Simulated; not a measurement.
# Rb2PdCl4, PBEsol +U with spin-orbit coupling: a self-consistent calculation at fixed positions

Program: an electronic-structure code (development build), plane waves with its own PAW datasets. The cell is a known structure type with other elements put in, then strained and with its atoms displaced. It was generated, and needn't be a real material.

## Input

Lengths are in Å, energies in eV and positions fractional. Keys for the starting density, mixing and convergence are left out.

```yaml
crystal:
  lattice:
    - [7.387763, 0.048677, 0.081275]
    - [0.048677, 7.247233, -0.059647]
    - [0.047334, -0.034738, 4.187091]
  atoms:
    - { symbol: Rb, position: [0.995829, 0.491792, 0.488661] }
    - { symbol: Rb, position: [0.498718, 0.997786, 0.487648] }
    - { symbol: Pd, position: [0.002297, 0.006529, 0.005843], spin: 1, spin_axis: [0.0113, -0.0083, 0.9999] }
    - { symbol: Cl, position: [0.229706, 0.232175, 0.003765] }
    - { symbol: Cl, position: [0.770909, 0.230479, 0.012865] }
    - { symbol: Cl, position: [0.769719, 0.774673, 0.991715] }
    - { symbol: Cl, position: [0.232646, 0.776519, 0.008653] }
kpoints:
  mp_grid: { grid: [3, 3, 4], shift: [0.5, 0.0, 0.0] }
magnetization:
  noncollinear: true
  spin_orbit: true
scf:
  occupations: { method: fermi_dirac }
hamiltonian:
  pseudopotentials: { kind: paw_fr }
  xc: pbesol
  hubbard:
    projectors: all-electron-ortho-atomic
    sites: [{ species: Pd, l: d, u_eff: 2.68 }]
basis:
  ecutwfc: 420
```

## Result

- Free energy: -17595.7082 eV per cell, -2513.6726 eV per atom (its zero depends on the PAW datasets)
- Energy extrapolated to zero smearing: -17595.7082 eV per cell
- Valence electrons: 64
- k-points at the start of the run: 36
- Spin: spinor wavefunctions, with every site's spin moment under 0.01 μB

Electrons near each atom are the smooth valence density's integral over a sphere (radii in Å: Rb 1.40, Pd 1.40, Cl 1.28). The spheres may overlap, only waves up to 11 Å⁻¹ are summed, and the values aren't ionic charges.

| Atom | Electrons |
|---|---|
| Rb 1 | 7.46 |
| Rb 2 | 7.46 |
| Pd 3 | 17.25 |
| Cl 4 | 6.20 |
| Cl 5 | 6.21 |
| Cl 6 | 6.18 |
| Cl 7 | 6.20 |

Eigenvalues of the Hubbard occupation matrices (spin and orbital together):

- Pd 3 4d: 0.55 0.55 0.98 0.98 0.99 0.99 0.99 0.99 1.00 1.00

Long-wave Fourier components of the smooth valence density, as its integral over the cell times exp(-iG·r), in electrons:

| h k l | d, Å | Re | Im |
|---|---|---|---|
| 1 0 0 | 7.386 | 19.7 | -0.11 |
| 0 1 0 | 7.246 | 20.0 | -1.02 |
| 1 1 0 | 5.208 | 2.37 | -1.67 |
| 1 -1 0 | 5.138 | 2.41 | 0.76 |
| 0 0 1 | 4.186 | 22.3 | -1.91 |
| 2 0 0 | 3.693 | 6.32 | 0.14 |
| 1 0 1 | 3.677 | 15.1 | -0.81 |
| 0 1 -1 | 3.651 | 16.0 | 0.18 |
| 0 2 0 | 3.623 | 6.43 | 0.33 |
| 1 0 -1 | 3.607 | 15.4 | 0.21 |
| 0 1 1 | 3.599 | 14.9 | -0.96 |
| 2 1 0 | 3.308 | 10.2 | -1.20 |
| 1 -1 1 | 3.290 | 21.9 | 1.15 |
| 2 -1 0 | 3.272 | 10.3 | 0.18 |

This state isn't known to be the ground state.
